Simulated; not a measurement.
# Li2La2Ti2O8, a composed functional: a self-consistent calculation at fixed positions

Program: an electronic-structure code (development build), plane waves with its own PAW datasets. The cell is a slab in vacuum. It was generated, and needn't be a real material.

## Input

Lengths are in Å, energies in eV and positions fractional. Keys for the starting density, mixing and convergence are left out.

```yaml
crystal:
  lattice:
    - [5.27172, 0.0, 0.0]
    - [2.718258, 12.193775, 0.0]
    - [0.0, 0.0, 13.076016]
  atoms:
    - { symbol: Li, position: [0.265013, 0.029996, 0.126522] }
    - { symbol: Li, position: [0.798948, 0.035704, 0.119984] }
    - { symbol: La, position: [0.879666, 0.410963, 0.150261] }
    - { symbol: La, position: [0.263079, 0.640083, 0.091196] }
    - { symbol: Ti, position: [0.663739, 0.817007, 0.069681], spin: 1.0 }
    - { symbol: Ti, position: [0.441056, 0.243642, 0.176261], spin: 1.0 }
    - { symbol: O, position: [0.416215, 0.79194, 0.177296] }
    - { symbol: O, position: [0.913524, 0.792919, 0.1689] }
    - { symbol: O, position: [0.709423, 0.244662, 0.074511] }
    - { symbol: O, position: [0.175022, 0.254889, 0.080677] }
    - { symbol: O, position: [0.755427, 0.606338, 0.115593] }
    - { symbol: O, position: [0.358715, 0.455698, 0.132446] }
    - { symbol: O, position: [0.576152, 0.955239, 0.033462] }
    - { symbol: O, position: [0.030046, 0.061002, 0.014839] }
kpoints:
  mp_grid: { grid: [4, 2, 1], shift: [0.5, 0.0, 0.0] }
magnetization:
  spin_polarized: true
scf:
  occupations: { method: fermi_dirac }
hamiltonian:
  pseudopotentials: { kind: paw }
  xc:
    exchange: { pbe: { weight: 1.0, kappa: 0.756, mu: 0.2314 } }
    correlation: pbe
basis:
  ecutwfc: 420
```

## Result

- Free energy: -22482.1572 eV per cell, -1605.8684 eV per atom (its zero depends on the PAW datasets)
- Energy extrapolated to zero smearing: -22482.0734 eV per cell
- Valence electrons: 100
- k-points at the start of the run: 4
- Spin: collinear
- Total spin moment of the cell: about 0.0 μB

Electrons near each atom are the smooth valence density's integral over a sphere (radii in Å: Li 1.40, La 1.40, Ti 1.40, O 0.95). The spheres may overlap, only waves up to 11 Å⁻¹ are summed, and the values aren't ionic charges. The spin moments are the program's own, from other spheres that don't overlap.

| Atom | Electrons | Spin moment, μB |
|---|---|---|
| Li 1 | 2.95 | 0.01 |
| Li 2 | 3.01 | 0.01 |
| La 3 | 8.15 | 0.01 |
| La 4 | 8.19 | 0.01 |
| Ti 5 | 11.90 | 0.01 |
| Ti 6 | 11.16 | 0.35 |
| O 7 | 5.49 | -0.09 |
| O 8 | 5.55 | -0.04 |
| O 9 | 5.46 | -0.10 |
| O 10 | 5.54 | -0.07 |
| O 11 | 5.52 | 0.00 |
| O 12 | 5.54 | 0.03 |
| O 13 | 5.65 | -0.03 |
| O 14 | 5.32 | -0.91 |

Long-wave Fourier components of the smooth valence density, as the integral over the cell of the density times exp(-iG·r), in electrons:

| h k l | d, Å | Re | Im |
|---|---|---|---|
| 0 0 1 | 13.076 | 70.7 | -59.3 |
| 0 1 0 | 12.194 | 0.02 | 1.29 |
| 0 1 1 | 8.918 | 3.60 | 8.80 |
| 0 1 -1 | 8.918 | 3.64 | -4.60 |
| 0 0 2 | 6.538 | 12.4 | -71.3 |
| 0 2 0 | 6.097 | -16.5 | 6.49 |
| 0 1 2 | 5.762 | 12.7 | 9.87 |
| 0 1 -2 | 5.762 | 9.37 | -4.85 |
| 0 2 1 | 5.526 | -1.22 | 17.2 |
| 0 2 -1 | 5.526 | -14.3 | -12.7 |
| 1 1 0 | 5.160 | -10.8 | 2.80 |
| 1 0 0 | 5.145 | -10.7 | 5.68 |
| 1 1 1 | 4.800 | -3.54 | 6.98 |
| 1 1 -1 | 4.800 | -11.8 | -6.76 |

This state isn't known to be the ground state.
